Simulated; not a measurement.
# S, PBE: a self-consistent calculation at fixed positions

Program: an electronic-structure code (development build), plane waves with its own PAW datasets. The system is an isolated atom, molecule or cluster in a periodic box.

## Input

Lengths are in Å, energies in eV and positions fractional. Keys for the starting density, mixing and convergence are left out.

```yaml
crystal:
  lattice:
    - [11.498483, 0.0, 0.0]
    - [0.0, 9.551185, 0.0]
    - [0.0, 0.0, 11.065473]
  atoms:
    - { symbol: S, position: [0.075868, 0.530748, 0.75257] }
kpoints:
  mp_grid: { grid: [1, 1, 1], shift: [0.0, 0.0, 0.0] }
magnetization:
  spin_polarized: false
scf:
  occupations: { method: fermi_dirac, width: 0.02 }
  lower_state_search: "off"
hamiltonian:
  pseudopotentials: { kind: paw }
  xc: pbe
basis:
  ecutwfc: 420
```

## Result

- Free energy: -898.0454 eV per cell, -898.0454 eV per atom (its zero depends on the PAW datasets)
- Energy extrapolated to zero smearing: -898.0072 eV per cell
- Valence electrons: 6
- k-points at the start of the run: 1
- Spin: not polarised

Electrons near each atom are the smooth valence density's integral over a sphere (radii in Å: S 1.32). The spheres may overlap, only waves up to 11 Å⁻¹ are summed, and the values aren't ionic charges.

| Atom | Electrons |
|---|---|
| S 1 | 4.69 |

Long-wave Fourier components of the smooth valence density, as its integral over the cell times exp(-iG·r), in electrons:

| h k l | d, Å | Re | Im |
|---|---|---|---|
| 1 0 0 | 11.498 | 5.01 | -2.58 |
| 0 0 1 | 11.066 | 0.09 | 5.60 |
| 0 1 0 | 9.551 | -5.37 | 1.05 |
| 1 0 1 | 7.973 | 2.49 | 4.64 |
| 1 0 -1 | 7.973 | -2.34 | -4.71 |
| 1 1 0 | 7.347 | -4.03 | 3.20 |
| 1 -1 0 | 7.347 | -4.94 | 1.44 |
| 0 1 1 | 7.230 | -1.06 | -5.01 |
| 0 1 -1 | 7.230 | 0.90 | 5.04 |
| 1 1 1 | 6.121 | -3.05 | -3.72 |
| 1 1 -1 | 6.121 | 2.93 | 3.82 |
| 1 -1 1 | 6.121 | -1.42 | -4.60 |
| 1 -1 -1 | 6.121 | 1.27 | 4.64 |
| 2 0 0 | 5.749 | 2.71 | -3.81 |

This state isn't known to be the ground state.
